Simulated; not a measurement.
# Ti4Sb3, PBE: a self-consistent calculation at fixed positions

Program: an electronic-structure code (development build), plane waves with its own PAW datasets. The cell is a crystal's, with a point defect. It was generated, and needn't be a real material.

## Input

Lengths are in Å, energies in eV and positions fractional. Keys for the starting density, mixing and convergence are left out.

```yaml
crystal:
  lattice:
    - [6.105886, 3.665338, 0.030212]
    - [-1.97401, 3.559189, 0.010194]
    - [2.081175, 3.638978, 6.06122]
  atoms:
    - { symbol: Ti, position: [0.076857, 0.394278, 0.243762], spin: 1, spin_axis: [1.0, 0.0, 0.0] }
    - { symbol: Ti, position: [0.526303, 0.862572, 0.255224], spin: 1, spin_axis: [-0.5, 0.86602, 0.0] }
    - { symbol: Ti, position: [0.482134, 0.105189, 0.749952], spin: 1, spin_axis: [-0.49999, -0.86603, 0.0] }
    - { symbol: Ti, position: [0.938971, 0.63531, 0.749235], spin: 1, spin_axis: [1.0, 1.0e-05, 0.0] }
    - { symbol: Sb, position: [0.939749, 0.032961, 0.001761] }
    - { symbol: Sb, position: [0.472708, 0.435546, 0.024188] }
    - { symbol: Sb, position: [0.224974, 0.231086, 0.475333] }
kpoints:
  mp_grid: { grid: [3, 5, 3], shift: [0.5, 0.0, 0.5] }
magnetization:
  noncollinear: true
  spin_orbit: false
scf:
  occupations: { method: fermi_dirac, width: 0.0187 }
hamiltonian:
  pseudopotentials: { kind: paw }
  xc: pbe
basis:
  ecutwfc: 420
```

## Result

- Free energy: -29448.4307 eV per cell, -4206.9187 eV per atom (its zero depends on the PAW datasets)
- Energy extrapolated to zero smearing: -29448.4253 eV per cell
- Valence electrons: 93
- k-points at the start of the run: 23
- Spin: spinor wavefunctions
- Total spin moment of the cell: about (-0.1, -0.2, 0.0) μB

Electrons near each atom are the smooth valence density's integral over a sphere (radii in Å: Ti 1.40, Sb 1.40). The spheres may overlap, only waves up to 11 Å⁻¹ are summed, and the values aren't ionic charges. The spin moments are the program's own, under a smooth weight round each atom that overlaps its neighbours', so an atom can show some of a neighbour's spin and they needn't add up to the total.

| Atom | Electrons | Spin moment (x, y, z), μB |
|---|---|---|
| Ti 1 | 10.97 | 0.19, 0.32, 0.00 |
| Ti 2 | 10.92 | 0.21, 0.37, 0.00 |
| Ti 3 | 10.49 | -0.47, -0.80, 0.00 |
| Ti 4 | 10.77 | -0.01, -0.02, 0.00 |
| Sb 5 | 13.34 | 0.00, 0.00, 0.00 |
| Sb 6 | 13.57 | 0.01, 0.01, 0.00 |
| Sb 7 | 13.54 | 0.01, 0.02, 0.00 |

Long-wave Fourier components of the smooth valence density, as its integral over the cell times exp(-iG·r), in electrons:

| h k l | d, Å | Re | Im |
|---|---|---|---|
| 1 0 1 | 6.155 | -10.1 | 16.8 |
| 1 0 0 | 6.109 | -0.40 | -10.5 |
| 0 0 1 | 6.041 | 12.9 | -4.11 |
| 0 1 1 | 3.861 | -3.22 | 7.01 |
| 0 1 0 | 3.849 | 1.80 | -14.4 |
| 1 1 1 | 3.585 | 13.7 | 10.3 |
| 2 0 1 | 3.559 | 9.36 | 14.7 |
| 1 0 2 | 3.518 | 5.04 | -4.93 |
| 1 0 -1 | 3.492 | 4.80 | 10.0 |
| 1 -1 0 | 3.481 | 12.0 | 4.75 |
| 1 1 2 | 3.094 | 36.3 | -2.17 |
| 2 0 2 | 3.078 | -15.5 | 3.09 |
| 1 1 0 | 3.071 | -18.1 | 5.18 |
| 2 0 0 | 3.055 | 29.9 | 4.68 |

This state isn't known to be the ground state.
